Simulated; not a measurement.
# O6La2NiTe, PBE +U: a self-consistent calculation at fixed positions

Program: an electronic-structure code (development build), plane waves with its own PAW datasets. The cell is a known structure type with other elements put in, at an estimated volume. It was generated, and needn't be a real material.

## Input

Lengths are in Å, energies in eV and positions fractional. Keys for the starting density, mixing and convergence are left out.

```yaml
crystal:
  lattice:
    - [0.0, 5.403138, 0.0]
    - [5.403138, 0.0, 0.0]
    - [2.701569, 2.701569, -4.211638]
  atoms:
    - { symbol: O, position: [0.206, 0.297, 0.0] }
    - { symbol: O, position: [0.297, 0.794, 0.0] }
    - { symbol: O, position: [0.794, 0.703, 0.0] }
    - { symbol: O, position: [0.703, 0.206, 0.0] }
    - { symbol: O, position: [0.28, 0.28, 0.44] }
    - { symbol: O, position: [0.72, 0.72, 0.56] }
    - { symbol: La, position: [0.75, 0.25, 0.5] }
    - { symbol: La, position: [0.25, 0.75, 0.5] }
    - { symbol: Ni, position: [0.0, 0.0, 0.0] }
    - { symbol: Te, position: [0.5, 0.5, 0.0] }
kpoints:
  mp_grid: { grid: [4, 4, 4], shift: [0.0, 0.0, 0.0] }
magnetization:
  spin_polarized: true
scf:
  occupations: { method: gaussian, width: 0.0552 }
hamiltonian:
  pseudopotentials: { kind: paw }
  xc: pbe
  hubbard:
    projectors: all-electron-ortho-atomic
    sites:
      - { species: Ni, l: d, u_eff: 4.97 }
      - { species: O, l: p, u_eff: 0.0 }
    v: [{ species: [Ni, O], l: [d, p], v: 0.87, r_cut: 2.344 }]
basis:
  ecutwfc: 420
```

## Result

- Free energy: -28725.9080 eV per cell, -2872.5908 eV per atom (its zero depends on the PAW datasets)
- Energy extrapolated to zero smearing: -28725.9063 eV per cell
- Valence electrons: 92
- k-points at the start of the run: 36 (the crystal's symmetry wasn't imposed)
- Spin: collinear
- Total spin moment of the cell: about 0.9 μB

Electrons near each atom are the smooth valence density's integral over a sphere (radii in Å: O 0.95, La 1.40, Ni 1.38, Te 1.40). The spheres may overlap, only waves up to 11 Å⁻¹ are summed, and the values aren't ionic charges. The spin moments are the program's own, from other spheres that don't overlap.

| Atom | Electrons | Spin moment, μB |
|---|---|---|
| O 1 | 5.78 | 0.01 |
| O 2 | 5.78 | 0.01 |
| O 3 | 5.78 | 0.01 |
| O 4 | 5.78 | 0.01 |
| O 5 | 5.79 | 0.01 |
| O 6 | 5.79 | 0.01 |
| La 7 | 8.16 | -0.03 |
| La 8 | 8.16 | -0.03 |
| Ni 9 | 18.17 | 0.88 |
| Te 10 | 15.77 | 0.00 |

Long-wave Fourier components of the smooth valence density, as its integral over the cell times exp(-iG·r), in electrons:

| h k l | d, Å | Re | Im |
|---|---|---|---|
| 0 1 0 | 4.548 | 1.54 | 0.00 |
| 0 1 1 | 4.548 | 1.54 | 0.00 |
| 1 0 0 | 4.548 | 1.54 | 0.00 |
| 1 0 1 | 4.548 | 1.54 | 0.00 |
| 0 0 1 | 4.212 | 25.7 | 0.00 |
| 1 1 1 | 3.821 | 23.2 | 0.00 |
| 1 -1 0 | 3.821 | 23.2 | 0.00 |
| 1 1 0 | 2.830 | 19.8 | 0.00 |
| 1 1 2 | 2.830 | 19.8 | 0.00 |
| 1 -1 1 | 2.830 | 19.8 | 0.00 |
| 1 -1 -1 | 2.830 | 19.8 | 0.00 |
| 0 2 1 | 2.702 | 22.3 | 0.00 |
| 2 0 1 | 2.702 | 22.3 | 0.00 |
| 0 1 2 | 2.491 | 8.58 | 0.00 |

This state isn't known to be the ground state.
